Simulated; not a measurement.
# PbS6Li8, PBE: a self-consistent calculation at fixed positions

Program: an electronic-structure code (development build), plane waves with its own PAW datasets. The cell is a known structure type with other elements put in, then strained and with its atoms displaced. It was generated, and needn't be a real material.

## Input

Lengths are in Å, energies in eV and positions fractional. Keys for the starting density, mixing and convergence are left out.

```yaml
crystal:
  lattice:
    - [6.509987, 0.000787, 0.071061]
    - [-3.254312, 5.595395, -0.121689]
    - [0.066338, -3.824033, 6.040763]
  atoms:
    - { symbol: Pb, position: [0.995698, 0.993048, 0.997288] }
    - { symbol: S, position: [0.393437, 0.149404, 0.250018] }
    - { symbol: S, position: [0.094019, 0.502753, 0.261078] }
    - { symbol: S, position: [0.754598, 0.851198, 0.253596] }
    - { symbol: S, position: [0.605429, 0.841872, 0.757428] }
    - { symbol: S, position: [0.903666, 0.504495, 0.745564] }
    - { symbol: S, position: [0.238385, 0.150299, 0.750477] }
    - { symbol: Li, position: [0.34622, 0.695969, 0.051125] }
    - { symbol: Li, position: [0.641424, 0.297216, 0.948088] }
    - { symbol: Li, position: [0.489533, 0.593186, 0.365129] }
    - { symbol: Li, position: [0.753957, 0.253192, 0.352884] }
    - { symbol: Li, position: [0.101372, 0.871134, 0.359045] }
    - { symbol: Li, position: [0.509941, 0.417381, 0.661708] }
    - { symbol: Li, position: [0.235548, 0.748987, 0.644756] }
    - { symbol: Li, position: [0.891022, 0.127638, 0.643352] }
kpoints:
  mp_grid: { grid: [4, 4, 3], shift: [0.5, 0.0, 0.5] }
magnetization:
  spin_polarized: false
scf:
  occupations: { method: fermi_dirac }
  lower_state_search: "off"
hamiltonian:
  pseudopotentials: { kind: paw }
  xc: pbe
basis:
  ecutwfc: 420
```

## Result

- Free energy: -18970.3261 eV per cell, -1264.6884 eV per atom (its zero depends on the PAW datasets)
- Energy extrapolated to zero smearing: -18970.3254 eV per cell
- Valence electrons: 74
- k-points at the start of the run: 24
- Spin: not polarised

Electrons near each atom are the smooth valence density's integral over a sphere (radii in Å: Pb 1.40, S 1.32, Li 1.40). The spheres may overlap, only waves up to 11 Å⁻¹ are summed, and the values aren't ionic charges.

| Atom | Electrons |
|---|---|
| Pb 1 | 12.13 |
| S 2 | 5.49 |
| S 3 | 5.48 |
| S 4 | 5.48 |
| S 5 | 5.51 |
| S 6 | 5.51 |
| S 7 | 5.50 |
| Li 8 | 2.81 |
| Li 9 | 2.78 |
| Li 10 | 3.35 |
| Li 11 | 3.42 |
| Li 12 | 3.47 |
| Li 13 | 3.47 |
| Li 14 | 3.37 |
| Li 15 | 3.42 |

Long-wave Fourier components of the smooth valence density, as its integral over the cell times exp(-iG·r), in electrons:

| h k l | d, Å | Re | Im |
|---|---|---|---|
| 0 0 1 | 5.980 | 6.62 | 0.42 |
| 0 1 -1 | 5.388 | 8.33 | 0.49 |
| 1 0 0 | 5.375 | 8.25 | 0.31 |
| 1 -1 0 | 5.314 | 8.55 | -0.32 |
| 1 -1 1 | 4.841 | 9.52 | 0.65 |
| 1 0 -1 | 4.760 | 9.12 | 0.17 |
| 0 1 0 | 4.682 | 9.49 | 0.88 |
| 0 1 -2 | 3.553 | 5.83 | 0.35 |
| 1 0 1 | 3.513 | 4.82 | 0.31 |
| 1 -1 -1 | 3.449 | 5.94 | -0.98 |
| 2 -1 0 | 3.254 | -3.08 | -0.07 |
| 1 1 -1 | 3.237 | -2.69 | 0.25 |
| 1 -2 1 | 3.235 | -2.89 | -0.42 |
| 1 -1 2 | 3.074 | 8.15 | 0.59 |

This state isn't known to be the ground state.
